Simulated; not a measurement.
# Au3PSe2, a composed functional: a self-consistent calculation at fixed positions

Program: an electronic-structure code (development build), plane waves with its own PAW datasets. The cell is a known structure type with other elements put in, then strained and with its atoms displaced. It was generated, and needn't be a real material.

## Input

Lengths are in Å, energies in eV and positions fractional. Keys for the starting density, mixing and convergence are left out.

```yaml
crystal:
  lattice:
    - [5.759029, -0.14603, 0.073678]
    - [-3.00598, 5.034647, -0.012028]
    - [0.062974, 0.024487, 4.719617]
  atoms:
    - { symbol: Au, position: [0.513048, 0.988008, 0.016165] }
    - { symbol: Au, position: [0.979536, 0.499002, 0.0095] }
    - { symbol: Au, position: [0.496002, 0.491206, 0.005042] }
    - { symbol: P, position: [0.026965, 0.011543, 0.480008] }
    - { symbol: Se, position: [0.666779, 0.337931, 0.338725] }
    - { symbol: Se, position: [0.324521, 0.65332, 0.677359] }
kpoints:
  mp_grid: { grid: [2, 2, 2], shift: [0, 0, 0] }
magnetization:
  spin_polarized: false
scf:
  occupations: { method: gaussian, width: 0.1012 }
hamiltonian:
  pseudopotentials: { kind: paw }
  xc: { exchange: pbesol, correlation: pbesol, exx: { coeff: 0.328 } }
basis:
  ecutwfc: 420
```

## Result

The hybrid ran on the mesh above. Its free energy and density were then corrected to a 4×4×4 mesh, by adding the change that a PBEsol run showed between the two meshes.

- Free energy: -50803.6017 eV per cell, -8467.2669 eV per atom (its zero depends on the PAW datasets)
- Valence electrons: 94
- k-points at the start of the run: 8
- Spin: not polarised

Electrons near each atom are the smooth valence density's integral over a sphere (radii in Å: Au 1.40, P 1.39, Se 1.40). The spheres may overlap, only waves up to 11 Å⁻¹ are summed, and the values aren't ionic charges.

| Atom | Electrons |
|---|---|
| Au 1 | 18.09 |
| Au 2 | 18.35 |
| Au 3 | 18.09 |
| P 4 | 3.66 |
| Se 5 | 15.75 |
| Se 6 | 15.55 |

Long-wave Fourier components of the smooth valence density, as its integral over the cell times exp(-iG·r), in electrons:

| h k l | d, Å | Re | Im |
|---|---|---|---|
| 1 -1 0 | 5.089 | -25.1 | -0.25 |
| 0 1 0 | 4.957 | -27.2 | -0.43 |
| 1 0 0 | 4.868 | -25.3 | 1.96 |
| 0 0 1 | 4.718 | 30.0 | -2.67 |
| 1 -1 1 | 3.491 | -27.3 | 2.29 |
| 0 1 1 | 3.437 | -25.9 | 0.17 |
| 1 0 1 | 3.437 | 8.66 | 2.94 |
| 1 -1 -1 | 3.430 | 8.63 | 0.04 |
| 0 1 -1 | 3.398 | 8.24 | 2.51 |
| 1 0 -1 | 3.342 | -27.2 | 1.06 |
| 1 -2 0 | 2.930 | 11.7 | 4.31 |
| 2 -1 0 | 2.876 | 11.3 | -5.26 |
| 1 1 0 | 2.804 | 11.1 | 0.21 |
| 2 -2 0 | 2.545 | 19.5 | -1.48 |

This state isn't known to be the ground state.
